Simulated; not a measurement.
# Hg2As4O12, r2SCAN: a self-consistent calculation at fixed positions

Program: an electronic-structure code (development build), plane waves with its own PAW datasets. The cell is a crystal's, with a point defect. It was generated, and needn't be a real material. It carries a charge of -1 e.

## Input

Lengths are in Å, energies in eV and positions fractional. Keys for the starting density, mixing and convergence are left out.

```yaml
crystal:
  lattice:
    - [5.026224, 0.050664, -5.267119]
    - [-2.331342, 4.073991, 0.134158]
    - [4.91916, 0.307303, 5.162957]
  atoms:
    - { symbol: Hg, position: [0.993788, 0.998242, 0.989307] }
    - { symbol: Hg, position: [0.493907, 0.998973, 0.495393] }
    - { symbol: As, position: [0.421676, 0.671476, 0.930652] }
    - { symbol: As, position: [0.918941, 0.669478, 0.406579] }
    - { symbol: As, position: [0.093671, 0.337204, 0.580668] }
    - { symbol: O, position: [0.584007, 0.330907, 0.083398] }
    - { symbol: O, position: [0.043583, 0.997871, 0.346546] }
    - { symbol: As, position: [0.5335, 0.004812, 0.827545] }
    - { symbol: O, position: [0.341737, 0.378614, 0.649078] }
    - { symbol: O, position: [0.861869, 0.391403, 0.160391] }
    - { symbol: O, position: [0.163029, 0.634989, 0.469738] }
    - { symbol: O, position: [0.660316, 0.607974, 0.953481] }
    - { symbol: O, position: [0.150533, 0.617022, 0.855302] }
    - { symbol: O, position: [0.645797, 0.623762, 0.360901] }
    - { symbol: O, position: [0.46117, 0.015218, 0.166794] }
    - { symbol: O, position: [0.965032, 0.011549, 0.666359] }
    - { symbol: O, position: [0.342946, 0.384695, 0.035026] }
    - { symbol: O, position: [0.845158, 0.3687, 0.550632] }
kpoints:
  mp_grid: { grid: [3, 4, 3], shift: [0.5, 0.5, 0.0] }
magnetization:
  spin_polarized: false
scf:
  occupations: { method: fermi_dirac }
  lower_state_search: "off"
hamiltonian:
  pseudopotentials: { kind: paw }
  xc: r2scan
total_charge: -1
basis:
  ecutwfc: 500
```

## Result

- Free energy: -53898.2651 eV per cell, -2994.3481 eV per atom (its zero depends on the PAW datasets)
- Energy extrapolated to zero smearing: -53898.1689 eV per cell
- Valence electrons: 173
- k-points at the start of the run: 18
- Spin: not polarised

Electrons near each atom are the smooth valence density's integral over a sphere (radii in Å: Hg 1.40, As 1.40, O 0.95). The spheres may overlap, only waves up to 11 Å⁻¹ are summed, and the values aren't ionic charges.

| Atom | Electrons |
|---|---|
| Hg 1 | 18.32 |
| Hg 2 | 18.54 |
| As 3 | 16.77 |
| As 4 | 16.14 |
| As 5 | 16.48 |
| O 6 | 5.42 |
| O 7 | 5.93 |
| As 8 | 15.17 |
| O 9 | 5.81 |
| O 10 | 5.64 |
| O 11 | 5.88 |
| O 12 | 5.65 |
| O 13 | 5.72 |
| O 14 | 5.58 |
| O 15 | 5.62 |
| O 16 | 5.81 |
| O 17 | 5.76 |
| O 18 | 5.76 |

Long-wave Fourier components of the smooth valence density, as the integral over the cell of the density times exp(-iG·r), in electrons:

| h k l | d, Å | Re | Im |
|---|---|---|---|
| 0 0 1 | 6.749 | -3.41 | 11.0 |
| 1 0 0 | 6.705 | -1.08 | -3.81 |
| 1 0 -1 | 5.209 | -31.0 | 7.61 |
| 1 0 1 | 4.405 | -2.56 | -7.87 |
| 1 -1 0 | 4.366 | -6.61 | 7.74 |
| 0 1 -1 | 4.190 | 0.01 | 0.11 |
| 0 1 0 | 4.151 | 8.24 | 5.58 |
| 1 -1 1 | 4.127 | -3.17 | 2.34 |
| 0 0 2 | 3.374 | 44.1 | 12.6 |
| 2 0 0 | 3.353 | 53.4 | 3.85 |
| 1 -1 -1 | 3.331 | 45.6 | 9.52 |
| 2 -1 0 | 3.308 | 52.4 | -5.85 |
| 1 0 -2 | 3.238 | 8.70 | 2.63 |
| 2 0 -1 | 3.224 | -4.37 | 0.45 |

This state isn't known to be the ground state.
